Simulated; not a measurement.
# Rb2O5N2, a composed functional: a self-consistent calculation at fixed positions

Program: an electronic-structure code (development build), plane waves with its own PAW datasets. The cell is a crystal's, with a point defect. It was generated, and needn't be a real material.

## Input

Lengths are in Å, energies in eV and positions fractional. Keys for the starting density, mixing and convergence are left out.

```yaml
crystal:
  lattice:
    - [5.80506, -3.3e-05, -1.1e-05]
    - [-3.1e-05, 5.307184, -1.0e-06]
    - [-9.0e-06, -1.0e-06, 4.914871]
  atoms:
    - { symbol: Rb, position: [0.004682, 0.50338, 0.602068] }
    - { symbol: Rb, position: [0.492426, 0.997049, 0.405813] }
    - { symbol: O, position: [0.498152, 0.49724, 0.747276] }
    - { symbol: O, position: [0.193654, 0.001371, 0.873768] }
    - { symbol: O, position: [0.809191, 0.996173, 0.873372] }
    - { symbol: O, position: [0.691826, 0.506756, 0.136359] }
    - { symbol: O, position: [0.312411, 0.500454, 0.137909] }
    - { symbol: "N", position: [0.999118, 0.998997, 0.988935] }
    - { symbol: "N", position: [0.497191, 0.496997, 0.998868] }
kpoints:
  mp_grid: { grid: [3, 4, 4], shift: [0.0, 0.0, 0.5] }
magnetization:
  spin_polarized: false
scf:
  occupations: { method: fermi_dirac }
hamiltonian:
  pseudopotentials: { kind: paw }
  xc:
    exchange: { pbe: { weight: 1.0, kappa: 0.603, mu: 0.2035 } }
    correlation: { pbe: 1.0 }
basis:
  ecutwfc: 420
```

## Result

- Free energy: -10095.3196 eV per cell, -1121.7022 eV per atom (its zero depends on the PAW datasets)
- Energy extrapolated to zero smearing: -10095.3195 eV per cell
- Valence electrons: 58
- k-points at the start of the run: 24
- Spin: not polarised

Electrons near each atom are the smooth valence density's integral over a sphere (radii in Å: Rb 1.40, O 0.95, N 1.02). The spheres may overlap, only waves up to 11 Å⁻¹ are summed, and the values aren't ionic charges.

| Atom | Electrons |
|---|---|
| Rb 1 | 7.45 |
| Rb 2 | 7.45 |
| O 3 | 5.99 |
| O 4 | 5.92 |
| O 5 | 5.96 |
| O 6 | 5.84 |
| O 7 | 5.92 |
| N 8 | 6.01 |
| N 9 | 6.53 |

Long-wave Fourier components of the smooth valence density, as its integral over the cell times exp(-iG·r), in electrons:

| h k l | d, Å | Re | Im |
|---|---|---|---|
| 1 0 0 | 5.805 | -5.56 | -0.62 |
| 0 1 0 | 5.307 | -5.33 | 0.46 |
| 0 0 1 | 4.915 | 12.1 | 5.34 |
| 1 -1 0 | 3.917 | 9.00 | -0.20 |
| 1 1 0 | 3.917 | 8.31 | 0.07 |
| 1 0 -1 | 3.751 | 0.51 | -6.21 |
| 1 0 1 | 3.751 | 0.61 | 6.88 |
| 0 1 -1 | 3.606 | 0.42 | -3.68 |
| 0 1 1 | 3.606 | 0.80 | 3.66 |
| 1 -1 -1 | 3.063 | 17.4 | -4.07 |
| 1 -1 1 | 3.063 | 17.5 | 4.08 |
| 1 1 -1 | 3.063 | 17.5 | -4.05 |
| 1 1 1 | 3.063 | 16.5 | 4.21 |
| 2 0 0 | 2.902 | 5.17 | 0.65 |

This state isn't known to be the ground state.
